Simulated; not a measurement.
# NaF6P, a composed functional: a self-consistent calculation at fixed positions

Program: an electronic-structure code (development build), plane waves with its own PAW datasets. The cell is strained, with displaced atoms. It was generated, and needn't be a real material.

## Input

Lengths are in Å, energies in eV and positions fractional. Keys for the starting density, mixing and convergence are left out.

```yaml
crystal:
  lattice:
    - [-0.052493, 3.892136, 3.837876]
    - [3.901134, -0.192261, 3.977644]
    - [3.773569, 3.904341, -0.064697]
  atoms:
    - { symbol: Na, position: [0.516192, 0.4879, 0.481099] }
    - { symbol: F, position: [0.80384, 0.177097, 0.22298] }
    - { symbol: F, position: [0.181691, 0.80702, 0.205848] }
    - { symbol: F, position: [0.173837, 0.761491, 0.846248] }
    - { symbol: F, position: [0.806924, 0.222784, 0.76657] }
    - { symbol: F, position: [0.185181, 0.213243, 0.824828] }
    - { symbol: F, position: [0.807754, 0.799584, 0.209478] }
    - { symbol: P, position: [0.064148, 0.974521, 0.964663] }
kpoints:
  mp_grid: { grid: [3, 2, 3], shift: [0, 0, 0] }
magnetization:
  spin_polarized: false
scf:
  occupations: { method: fermi_dirac }
hamiltonian:
  pseudopotentials: { kind: paw }
  xc: { preset: r2scan0, exx: 0.28 }
basis:
  ecutwfc: 500
```

## Result

The hybrid ran on the mesh above. Its free energy and density were then corrected to a 4×4×4 mesh, by adding the change that an r2SCAN run showed between the two meshes.

- Free energy: -7104.7395 eV per cell, -888.0924 eV per atom (its zero depends on the PAW datasets)
- Valence electrons: 56
- k-points at the start of the run: 10
- Spin: not polarised

Electrons near each atom are the smooth valence density's integral over a sphere (radii in Å: Na 1.40, F 0.96, P 1.39). The spheres may overlap, only waves up to 11 Å⁻¹ are summed, and the values aren't ionic charges.

| Atom | Electrons |
|---|---|
| Na 1 | 8.25 |
| F 2 | 6.84 |
| F 3 | 7.01 |
| F 4 | 7.09 |
| F 5 | 6.77 |
| F 6 | 6.96 |
| F 7 | 6.88 |
| P 8 | 12.57 |

Long-wave Fourier components of the smooth valence density, as its integral over the cell times exp(-iG·r), in electrons:

| h k l | d, Å | Re | Im |
|---|---|---|---|
| 0 1 0 | 4.715 | 5.21 | -0.14 |
| 0 0 1 | 4.515 | 6.58 | -1.95 |
| 1 0 0 | 4.500 | 9.56 | 0.89 |
| 1 1 1 | 4.421 | 5.74 | -0.91 |
| 1 0 1 | 3.987 | 23.6 | -4.38 |
| 1 1 0 | 3.936 | 23.6 | 1.95 |
| 0 1 1 | 3.860 | 23.6 | 0.51 |
| 0 1 -1 | 2.875 | -0.60 | 5.11 |
| 1 -1 0 | 2.838 | 1.31 | -1.22 |
| 1 2 1 | 2.780 | 0.18 | -0.11 |
| 2 1 1 | 2.732 | 1.69 | 1.00 |
| 1 0 -1 | 2.732 | 2.73 | -5.61 |
| 1 1 2 | 2.713 | 0.11 | -0.47 |
| 1 -1 1 | 2.465 | -7.49 | -2.60 |

This state isn't known to be the ground state.
